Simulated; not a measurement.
# CaF6Pd, PBE: a self-consistent calculation at fixed positions

Program: an electronic-structure code (development build), plane waves with its own PAW datasets. The cell is strained, with displaced atoms. It was generated, and needn't be a real material.

## Input

Lengths are in Å, energies in eV and positions fractional. Keys for the starting density, mixing and convergence are left out.

```yaml
crystal:
  lattice:
    - [2.578195, 4.29828, 0.051272]
    - [-2.50473, 4.255865, 0.047854]
    - [-2.526015, 1.458108, 4.728163]
  atoms:
    - { symbol: Ca, position: [0.490069, 0.01624, 0.48671] }
    - { symbol: F, position: [0.247966, 0.845565, 0.791923] }
    - { symbol: F, position: [0.927254, 0.415488, 0.822081] }
    - { symbol: F, position: [0.641343, 0.114508, 0.769064] }
    - { symbol: F, position: [0.742865, 0.169508, 0.224425] }
    - { symbol: F, position: [0.111418, 0.543471, 0.209695] }
    - { symbol: F, position: [0.356796, 0.880897, 0.217597] }
    - { symbol: Pd, position: [0.008985, 0.988218, 0.014595] }
kpoints:
  mp_grid: { grid: [4, 5, 4], shift: [0.0, 0.5, 0.0] }
magnetization:
  spin_polarized: false
scf:
  occupations: { method: fermi_dirac }
  lower_state_search: "off"
hamiltonian:
  pseudopotentials: { kind: paw }
  xc: pbe
basis:
  ecutwfc: 420
```

## Result

- Free energy: -13638.9526 eV per cell, -1704.8691 eV per atom (its zero depends on the PAW datasets)
- Energy extrapolated to zero smearing: -13638.9525 eV per cell
- Valence electrons: 70
- k-points at the start of the run: 42
- Spin: not polarised

Electrons near each atom are the smooth valence density's integral over a sphere (radii in Å: Ca 1.40, F 0.96, Pd 1.40). The spheres may overlap, only waves up to 11 Å⁻¹ are summed, and the values aren't ionic charges.

| Atom | Electrons |
|---|---|
| Ca 1 | 8.95 |
| F 2 | 6.75 |
| F 3 | 6.90 |
| F 4 | 6.74 |
| F 5 | 6.74 |
| F 6 | 6.90 |
| F 7 | 6.82 |
| Pd 8 | 19.56 |

Long-wave Fourier components of the smooth valence density, as its integral over the cell times exp(-iG·r), in electrons:

| h k l | d, Å | Re | Im |
|---|---|---|---|
| 0 0 1 | 4.712 | 16.1 | -2.41 |
| 1 0 0 | 4.218 | 9.04 | -2.50 |
| 0 1 1 | 4.159 | 8.02 | 1.37 |
| 1 1 0 | 4.067 | 10.8 | 0.33 |
| 1 0 -1 | 3.715 | 25.4 | -1.09 |
| 1 1 1 | 3.696 | 23.1 | -2.64 |
| 0 1 0 | 3.679 | 23.5 | -1.35 |
| 1 0 1 | 2.773 | 14.5 | -0.96 |
| 0 1 2 | 2.754 | 12.0 | -0.72 |
| 1 1 -1 | 2.694 | 12.0 | -0.91 |
| 1 -1 -1 | 2.541 | 3.13 | -0.12 |
| 2 1 0 | 2.504 | 1.07 | -0.49 |
| 1 2 1 | 2.468 | -1.79 | -0.76 |
| 1 1 2 | 2.384 | 4.88 | -3.60 |

This state isn't known to be the ground state.
